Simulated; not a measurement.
# Tm2Ru4, PBE: a self-consistent calculation at fixed positions

Program: an electronic-structure code (development build), plane waves with its own PAW datasets. The cell is a known structure type with other elements put in, then strained and with its atoms displaced. It was generated, and needn't be a real material.

## Input

Lengths are in Å, energies in eV and positions fractional. Keys for the starting density, mixing and convergence are left out.

```yaml
crystal:
  lattice:
    - [-0.004269, 3.795914, 3.802808]
    - [3.851285, -0.012437, 3.810976]
    - [3.82966, 3.782457, 0.009188]
  atoms:
    - { symbol: Tm, position: [0.00464, 0.997899, 0.997033] }
    - { symbol: Tm, position: [0.241647, 0.238718, 0.252076] }
    - { symbol: Ru, position: [0.608274, 0.630043, 0.644464] }
    - { symbol: Ru, position: [0.113092, 0.628962, 0.626744] }
    - { symbol: Ru, position: [0.642045, 0.611981, 0.130088] }
    - { symbol: Ru, position: [0.614115, 0.119727, 0.641777] }
kpoints:
  mp_grid: { grid: [4, 4, 4], shift: [0.0, 0.0, 0.0] }
magnetization:
  spin_polarized: false
scf:
  occupations: { method: fermi_dirac }
  lower_state_search: "off"
hamiltonian:
  pseudopotentials: { kind: paw }
  xc: pbe
basis:
  ecutwfc: 420
```

## Result

- Free energy: -49338.1971 eV per cell, -8223.0328 eV per atom (its zero depends on the PAW datasets)
- Energy extrapolated to zero smearing: -49337.7438 eV per cell
- Valence electrons: 110
- k-points at the start of the run: 36
- Spin: not polarised

Electrons near each atom are the smooth valence density's integral over a sphere (radii in Å: Tm 1.40, Ru 1.40). The spheres may overlap, only waves up to 11 Å⁻¹ are summed, and the values aren't ionic charges.

| Atom | Electrons |
|---|---|
| Tm 1 | 20.94 |
| Tm 2 | 20.94 |
| Ru 3 | 15.16 |
| Ru 4 | 15.16 |
| Ru 5 | 15.15 |
| Ru 6 | 15.16 |

Long-wave Fourier components of the smooth valence density, as its integral over the cell times exp(-iG·r), in electrons:

| h k l | d, Å | Re | Im |
|---|---|---|---|
| 0 1 0 | 4.419 | 2.57 | -0.79 |
| 1 0 0 | 4.407 | 2.28 | -1.68 |
| 1 1 1 | 4.400 | -0.69 | 0.85 |
| 0 0 1 | 4.386 | 2.83 | 0.93 |
| 0 1 1 | 3.842 | -1.93 | -0.36 |
| 1 1 0 | 3.802 | -1.07 | -2.51 |
| 1 0 1 | 3.795 | 0.25 | -1.02 |
| 1 -1 0 | 2.709 | 29.2 | -2.53 |
| 1 2 1 | 2.709 | 29.2 | 3.69 |
| 1 0 -1 | 2.697 | 29.0 | 3.60 |
| 1 1 2 | 2.691 | 29.4 | 3.29 |
| 2 1 1 | 2.687 | 29.0 | -0.32 |
| 0 1 -1 | 2.686 | 29.3 | -0.36 |
| 0 2 1 | 2.319 | 23.8 | 21.7 |

This state isn't known to be the ground state.
